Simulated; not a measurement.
# Ga2Yb2O, PBE: a self-consistent calculation at fixed positions

Program: an electronic-structure code (development build), plane waves with its own PAW datasets. The cell is a crystal's, with a point defect. It was generated, and needn't be a real material.

## Input

Lengths are in Å, energies in eV and positions fractional. Keys for the starting density, mixing and convergence are left out.

```yaml
crystal:
  lattice:
    - [3.579101, -0.004497, -4.116113]
    - [0.001525, 3.553255, 0.00522]
    - [3.572009, 0.007548, 4.109966]
  atoms:
    - { symbol: Ga, position: [0.999624, 0.926138, 0.028499] }
    - { symbol: Ga, position: [0.487031, 0.038662, 0.488218] }
    - { symbol: Yb, position: [0.019, 0.524278, 0.486271] }
    - { symbol: Yb, position: [0.484184, 0.501116, 0.974887] }
    - { symbol: O, position: [0.452133, 0.471617, 0.557781] }
kpoints:
  mp_grid: { grid: [4, 5, 4], shift: [0.5, 0.5, 0.5] }
magnetization:
  spin_polarized: false
scf:
  occupations: { method: fermi_dirac }
  lower_state_search: "off"
hamiltonian:
  pseudopotentials: { kind: paw }
  xc: pbe
basis:
  ecutwfc: 420
```

## Result

- Free energy: -35724.2294 eV per cell, -7144.8459 eV per atom (its zero depends on the PAW datasets)
- Energy extrapolated to zero smearing: -35724.1332 eV per cell
- Valence electrons: 80
- k-points at the start of the run: 40
- Spin: not polarised

Electrons near each atom are the smooth valence density's integral over a sphere (radii in Å: Ga 1.40, Yb 1.40, O 0.95). The spheres may overlap, only waves up to 11 Å⁻¹ are summed, and the values aren't ionic charges.

| Atom | Electrons |
|---|---|
| Ga 1 | 11.89 |
| Ga 2 | 13.18 |
| Yb 3 | 22.07 |
| Yb 4 | 22.08 |
| O 5 | 5.90 |

Long-wave Fourier components of the smooth valence density, as its integral over the cell times exp(-iG·r), in electrons:

| h k l | d, Å | Re | Im |
|---|---|---|---|
| 1 0 0 | 5.402 | -5.09 | -7.07 |
| 0 0 1 | 5.392 | -5.32 | 0.51 |
| 1 0 -1 | 4.113 | -13.0 | 10.1 |
| 1 0 1 | 3.576 | -11.0 | -4.51 |
| 0 1 0 | 3.553 | -21.9 | 4.13 |
| 0 1 1 | 2.970 | 4.25 | -0.41 |
| 1 -1 0 | 2.970 | 3.83 | -5.09 |
| 1 1 0 | 2.967 | 3.60 | 13.5 |
| 0 1 -1 | 2.963 | 2.13 | 9.41 |
| 2 0 0 | 2.701 | 50.3 | 3.14 |
| 0 0 2 | 2.696 | 49.2 | 2.95 |
| 1 -1 -1 | 2.693 | 43.3 | -3.99 |
| 1 1 -1 | 2.685 | 41.9 | -6.50 |
| 2 0 -1 | 2.562 | -1.63 | 2.87 |

This state isn't known to be the ground state.
